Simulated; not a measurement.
# NiF2, HSE06: a self-consistent calculation at fixed positions

Program: an electronic-structure code (development build), plane waves with its own PAW datasets. The cell is a known structure type with other elements put in, at an estimated volume. It was generated, and needn't be a real material.

## Input

Lengths are in Å, energies in eV and positions fractional. Keys for the starting density, mixing and convergence are left out.

```yaml
crystal:
  lattice:
    - [0.82124047, -2.73474292, 0.0]
    - [0.0, 1.49067712, -2.43539729]
    - [4.96398149, 0.0, 0.0]
  atoms:
    - { symbol: Ni, position: [0.0, 0.0, 0.0], spin: 2.0 }
    - { symbol: F, position: [0.5, 0.75, 0.75], spin: 0.0 }
    - { symbol: F, position: [0.5, 0.25, 0.25], spin: 0.0 }
kpoints:
  mp_grid: { grid: [5, 5, 2], shift: [0, 0, 0] }
magnetization:
  spin_polarized: true
scf:
  occupations: { method: fermi_dirac }
hamiltonian:
  pseudopotentials: { kind: paw }
  xc: hse06
basis:
  ecutwfc: 420
```

## Result

The hybrid ran on the mesh above. Its free energy and density were then corrected to a 8×7×4 mesh, by adding the change that a PBE run showed between the two meshes.

- Free energy: -7454.9586 eV per cell, -2484.9862 eV per atom (its zero depends on the PAW datasets)
- Valence electrons: 32
- k-points at the start of the run: 18
- Spin: collinear
- Total spin moment of the cell: about 2.0 μB

Electrons near each atom are the smooth valence density's integral over a sphere (radii in Å: Ni 1.38, F 0.96). The spheres may overlap, only waves up to 11 Å⁻¹ are summed, and the values aren't ionic charges. The spin moments are the program's own, from other spheres that don't overlap.

| Atom | Electrons | Spin moment, μB |
|---|---|---|
| Ni 1 | 17.56 | 1.75 |
| F 2 | 6.76 | 0.11 |
| F 3 | 6.76 | 0.11 |

Long-wave Fourier components of the smooth valence density, as its integral over the cell times exp(-iG·r), in electrons:

| h k l | d, Å | Re | Im |
|---|---|---|---|
| 0 0 1 | 4.682 | 15.5 | 0.00 |
| 1 0 1 | 2.435 | 12.0 | 0.00 |
| 0 1 0 | 2.435 | 12.0 | 0.00 |
| 1 -1 0 | 2.435 | 12.0 | 0.00 |
| 0 0 2 | 2.341 | 2.55 | 0.00 |
| 1 0 0 | 2.333 | 2.47 | 0.00 |
| 0 1 1 | 2.333 | 2.47 | 0.00 |
| 1 -1 1 | 2.333 | 2.47 | 0.00 |
| 0 1 -1 | 2.022 | 18.7 | 0.00 |
| 1 0 2 | 2.022 | 18.7 | 0.00 |
| 1 -1 -1 | 2.022 | 18.7 | 0.00 |
| 0 1 2 | 1.856 | 9.86 | 0.00 |
| 1 0 -1 | 1.856 | 9.86 | 0.00 |
| 1 -1 2 | 1.856 | 9.86 | 0.00 |

This state isn't known to be the ground state.
